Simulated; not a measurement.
# Rb2Au2Se2, r2SCAN: a self-consistent calculation at fixed positions

Program: an electronic-structure code (development build), plane waves with its own PAW datasets. The cell is a known structure type with other elements put in, at an estimated volume. It was generated, and needn't be a real material.

## Input

Lengths are in Å, energies in eV and positions fractional. Keys for the starting density, mixing and convergence are left out.

```yaml
crystal:
  lattice:
    - [3.353254, 4.100779, 0.0]
    - [3.353254, -4.100779, 0.0]
    - [0.0, 0.0, -6.663072]
  atoms:
    - { symbol: Rb, position: [0.3753, 0.6247, 0.75] }
    - { symbol: Rb, position: [0.6247, 0.3753, 0.25] }
    - { symbol: Au, position: [0.0, 0.0, 0.0] }
    - { symbol: Au, position: [0.0, 0.0, 0.5] }
    - { symbol: Se, position: [0.8, 0.2, 0.75] }
    - { symbol: Se, position: [0.2, 0.8, 0.25] }
kpoints:
  mp_grid: { grid: [4, 4, 3], shift: [0.0, 0.0, 0.5] }
magnetization:
  spin_polarized: false
scf:
  occupations: { method: fermi_dirac }
  lower_state_search: "off"
hamiltonian:
  pseudopotentials: { kind: paw }
  xc: r2scan
basis:
  ecutwfc: 500
```

## Result

- Free energy: -43844.1336 eV per cell, -7307.3556 eV per atom (its zero depends on the PAW datasets)
- Energy extrapolated to zero smearing: -43844.1336 eV per cell
- Valence electrons: 88
- k-points at the start of the run: 14
- Spin: not polarised

Electrons near each atom are the smooth valence density's integral over a sphere (radii in Å: Rb 1.40, Au 1.40, Se 1.40). The spheres may overlap, only waves up to 11 Å⁻¹ are summed, and the values aren't ionic charges.

| Atom | Electrons |
|---|---|
| Rb 1 | 7.48 |
| Rb 2 | 7.48 |
| Au 3 | 18.04 |
| Au 4 | 18.04 |
| Se 5 | 15.36 |
| Se 6 | 15.36 |

Long-wave Fourier components of the smooth valence density, as its integral over the cell times exp(-iG·r), in electrons:

| h k l | d, Å | Re | Im |
|---|---|---|---|
| 0 1 0 | 5.192 | 31.3 | 0.00 |
| 1 0 0 | 5.192 | 31.3 | 0.00 |
| 1 -1 0 | 4.101 | 8.08 | 0.00 |
| 0 1 1 | 4.095 | 16.5 | 0.00 |
| 0 1 -1 | 4.095 | -16.5 | 0.00 |
| 1 0 1 | 4.095 | -16.5 | 0.00 |
| 1 0 -1 | 4.095 | 16.5 | 0.00 |
| 1 -1 1 | 3.492 | -23.8 | 0.00 |
| 1 -1 -1 | 3.492 | 23.8 | 0.00 |
| 1 1 0 | 3.353 | 58.1 | 0.00 |
| 0 0 2 | 3.332 | -7.32 | 0.00 |
| 0 1 2 | 2.804 | 21.1 | 0.00 |
| 0 1 -2 | 2.804 | 21.1 | 0.00 |
| 1 0 2 | 2.804 | 21.1 | 0.00 |

This state isn't known to be the ground state.
